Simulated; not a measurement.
# CuEuO2, a composed functional: a self-consistent calculation at fixed positions

Program: an electronic-structure code (development build), plane waves with its own PAW datasets. The cell is a known structure type with other elements put in, at an estimated volume. It was generated, and needn't be a real material.

## Input

Lengths are in Å, energies in eV and positions fractional. Keys for the starting density, mixing and convergence are left out.

```yaml
crystal:
  lattice:
    - [1.88364867, 3.26257295, 0.0]
    - [-1.88364867, 3.26257295, 0.0]
    - [0.0, -2.17504863, 5.86023797]
  atoms:
    - { symbol: Cu, position: [0.0, 0.0, 0.0] }
    - { symbol: Eu, position: [0.5, 0.5, 0.5] }
    - { symbol: O, position: [0.108, 0.108, 0.324] }
    - { symbol: O, position: [0.892, 0.892, 0.676] }
kpoints:
  mp_grid: { grid: [6, 6, 3], shift: [0.0, 0.0, 0.0] }
magnetization:
  spin_polarized: false
scf:
  occupations: { method: fermi_dirac, width: 0.0723 }
  lower_state_search: "off"
hamiltonian:
  pseudopotentials: { kind: paw }
  xc: { exchange: { slater: 0.25, pbe: 0.75 }, correlation: pbe }
basis:
  ecutwfc: 420
```

## Result

- Free energy: -16419.4141 eV per cell, -4104.8535 eV per atom (its zero depends on the PAW datasets)
- Energy extrapolated to zero smearing: -16419.1520 eV per cell
- Valence electrons: 48
- k-points at the start of the run: 34
- Spin: not polarised

Electrons near each atom are the smooth valence density's integral over a sphere (radii in Å: Cu 1.40, Eu 1.40, O 0.95). The spheres may overlap, only waves up to 11 Å⁻¹ are summed, and the values aren't ionic charges.

| Atom | Electrons |
|---|---|
| Cu 1 | 18.67 |
| Eu 2 | 14.73 |
| O 3 | 5.62 |
| O 4 | 5.62 |

Long-wave Fourier components of the smooth valence density, as its integral over the cell times exp(-iG·r), in electrons:

| h k l | d, Å | Re | Im |
|---|---|---|---|
| 0 0 1 | 5.860 | -1.69 | 0.00 |
| 1 0 0 | 3.208 | 12.1 | 0.00 |
| 0 1 0 | 3.208 | 12.1 | 0.00 |
| 1 1 -1 | 3.208 | 12.1 | 0.00 |
| 1 0 -1 | 3.059 | 26.3 | 0.00 |
| 0 1 -1 | 3.059 | 26.3 | 0.00 |
| 1 1 0 | 3.059 | 26.3 | 0.00 |
| 0 0 2 | 2.930 | 18.6 | 0.00 |
| 1 0 1 | 2.620 | 14.6 | 0.00 |
| 0 1 1 | 2.620 | 14.6 | 0.00 |
| 1 1 -2 | 2.620 | 14.6 | 0.00 |
| 0 1 -2 | 2.392 | -1.95 | 0.00 |
| 1 0 -2 | 2.392 | -1.95 | 0.00 |
| 1 1 1 | 2.392 | -1.95 | 0.00 |

This state isn't known to be the ground state.
